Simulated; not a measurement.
# ZrSi2Cd2, r2SCAN: a self-consistent calculation at fixed positions

Program: an electronic-structure code (development build), plane waves with its own PAW datasets. The cell is a known structure type with other elements put in, at an estimated volume, with no exact symmetry. It was generated, and needn't be a real material.

## Input

Lengths are in Å, energies in eV and positions fractional. Keys for the starting density, mixing and convergence are left out.

```yaml
crystal:
  lattice:
    - [-0.05515023, 4.20011072, 0.02829805]
    - [4.11125519, -0.05515023, 0.0562559]
    - [1.95465175, 2.0355585, -5.42075921]
  atoms:
    - { symbol: Zr, position: [0.025298, 0.023454, 0.0053] }
    - { symbol: Si, position: [0.395706, 0.410477, 0.228817] }
    - { symbol: Si, position: [0.62465, 0.545845, 0.778997] }
    - { symbol: Cd, position: [0.753698, 0.24096, 0.475516] }
    - { symbol: Cd, position: [0.145457, 0.827326, 0.475304] }
kpoints:
  mp_grid: { grid: [5, 5, 4], shift: [0.5, 0.0, 0.0] }
magnetization:
  spin_polarized: false
scf:
  occupations: { method: fermi_dirac }
  lower_state_search: "off"
hamiltonian:
  pseudopotentials: { kind: paw }
  xc: r2scan
basis:
  ecutwfc: 500
```

## Result

- Free energy: -22006.8614 eV per cell, -4401.3723 eV per atom (its zero depends on the PAW datasets)
- Energy extrapolated to zero smearing: -22006.8242 eV per cell
- Valence electrons: 60
- k-points at the start of the run: 51
- Spin: not polarised

Electrons near each atom are the smooth valence density's integral over a sphere (radii in Å: Zr 1.40, Si 1.40, Cd 1.40). The spheres may overlap, only waves up to 11 Å⁻¹ are summed, and the values aren't ionic charges.

| Atom | Electrons |
|---|---|
| Zr 1 | 9.81 |
| Si 2 | 3.61 |
| Si 3 | 3.53 |
| Cd 4 | 19.24 |
| Cd 5 | 19.28 |

Long-wave Fourier components of the smooth valence density, as its integral over the cell times exp(-iG·r), in electrons:

| h k l | d, Å | Re | Im |
|---|---|---|---|
| 0 0 1 | 5.461 | -24.3 | -5.70 |
| 1 0 0 | 3.938 | 14.5 | 2.22 |
| 1 0 1 | 3.901 | -4.78 | -5.97 |
| 0 1 0 | 3.881 | 12.1 | -3.41 |
| 0 1 1 | 3.812 | -2.96 | -1.14 |
| 1 -1 0 | 2.977 | -11.1 | -11.6 |
| 1 1 1 | 2.898 | -18.3 | -8.52 |
| 1 0 -1 | 2.770 | -2.22 | -2.08 |
| 0 1 -1 | 2.763 | -0.74 | 1.97 |
| 1 0 2 | 2.732 | 12.7 | 3.69 |
| 0 0 2 | 2.731 | 27.5 | 7.40 |
| 0 1 2 | 2.689 | 12.7 | -0.41 |
| 1 -1 1 | 2.625 | 20.8 | 12.3 |
| 1 -1 -1 | 2.603 | 23.1 | 7.47 |

This state isn't known to be the ground state.
